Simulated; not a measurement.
# In6Er2, PBE: a self-consistent calculation at fixed positions

Program: an electronic-structure code (development build), plane waves with its own PAW datasets. The cell is a slab in vacuum. It was generated, and needn't be a real material.

## Input

Lengths are in Å, energies in eV and positions fractional. Keys for the starting density, mixing and convergence are left out.

```yaml
crystal:
  lattice:
    - [4.712635, 0.0, 0.0]
    - [0.073439, 4.673877, 0.0]
    - [0.0, 0.0, 24.55516188]
  atoms:
    - { symbol: In, position: [0.034391, 0.411663, 0.3603047] }
    - { symbol: In, position: [0.968427, 0.486894, 0.56023988] }
    - { symbol: In, position: [0.508391, 0.949147, 0.3461594] }
    - { symbol: In, position: [0.447103, 0.130697, 0.56079098] }
    - { symbol: In, position: [0.505303, 0.503872, 0.44038392] }
    - { symbol: In, position: [0.517337, 0.539397, 0.63180234] }
    - { symbol: Er, position: [0.012598, 0.96859, 0.45112539] }
    - { symbol: Er, position: [0.956549, 0.031502, 0.65384061] }
kpoints:
  mp_grid: { grid: [4, 4, 1], shift: [0.5, 0.5, 0.0] }
magnetization:
  spin_polarized: false
scf:
  occupations: { method: fermi_dirac }
  lower_state_search: "off"
hamiltonian:
  pseudopotentials: { kind: paw }
  xc: pbe
efield:
  axis: 3
  dipole_correction: true
  amplitude: -0.171
basis:
  ecutwfc: 420
```

## Result

- Free energy: -57759.1099 eV per cell, -7219.8887 eV per atom (its zero depends on the PAW datasets)
- Energy extrapolated to zero smearing: -57758.5042 eV per cell
- Valence electrons: 122
- k-points at the start of the run: 8
- Spin: not polarised

Electrons near each atom are the smooth valence density's integral over a sphere (radii in Å: In 1.40, Er 1.40). The spheres may overlap, only waves up to 11 Å⁻¹ are summed, and the values aren't ionic charges.

| Atom | Electrons |
|---|---|
| In 1 | 11.41 |
| In 2 | 11.54 |
| In 3 | 11.33 |
| In 4 | 11.56 |
| In 5 | 11.45 |
| In 6 | 11.61 |
| Er 7 | 19.96 |
| Er 8 | 19.97 |

Long-wave Fourier components of the smooth valence density, as its integral over the cell times exp(-iG·r), in electrons:

| h k l | d, Å | Re | Im |
|---|---|---|---|
| 0 0 1 | 24.555 | -93.3 | 5.22 |
| 0 0 2 | 12.278 | 29.4 | -4.90 |
| 0 0 3 | 8.185 | 23.8 | -1.81 |
| 0 0 4 | 6.139 | -36.0 | 10.6 |
| 0 0 5 | 4.911 | 14.7 | -15.6 |
| 1 0 0 | 4.712 | 15.1 | 1.93 |
| 0 1 0 | 4.674 | 13.0 | -7.60 |
| 1 0 1 | 4.628 | -17.5 | 5.58 |
| 1 0 -1 | 4.628 | -5.79 | -5.92 |
| 0 1 1 | 4.591 | -4.03 | 8.97 |
| 0 1 -1 | 4.591 | -11.5 | 2.84 |
| 1 0 2 | 4.399 | 11.0 | -5.96 |
| 1 0 -2 | 4.399 | -2.65 | -0.79 |
| 0 1 2 | 4.368 | -8.51 | -2.69 |

This state isn't known to be the ground state.
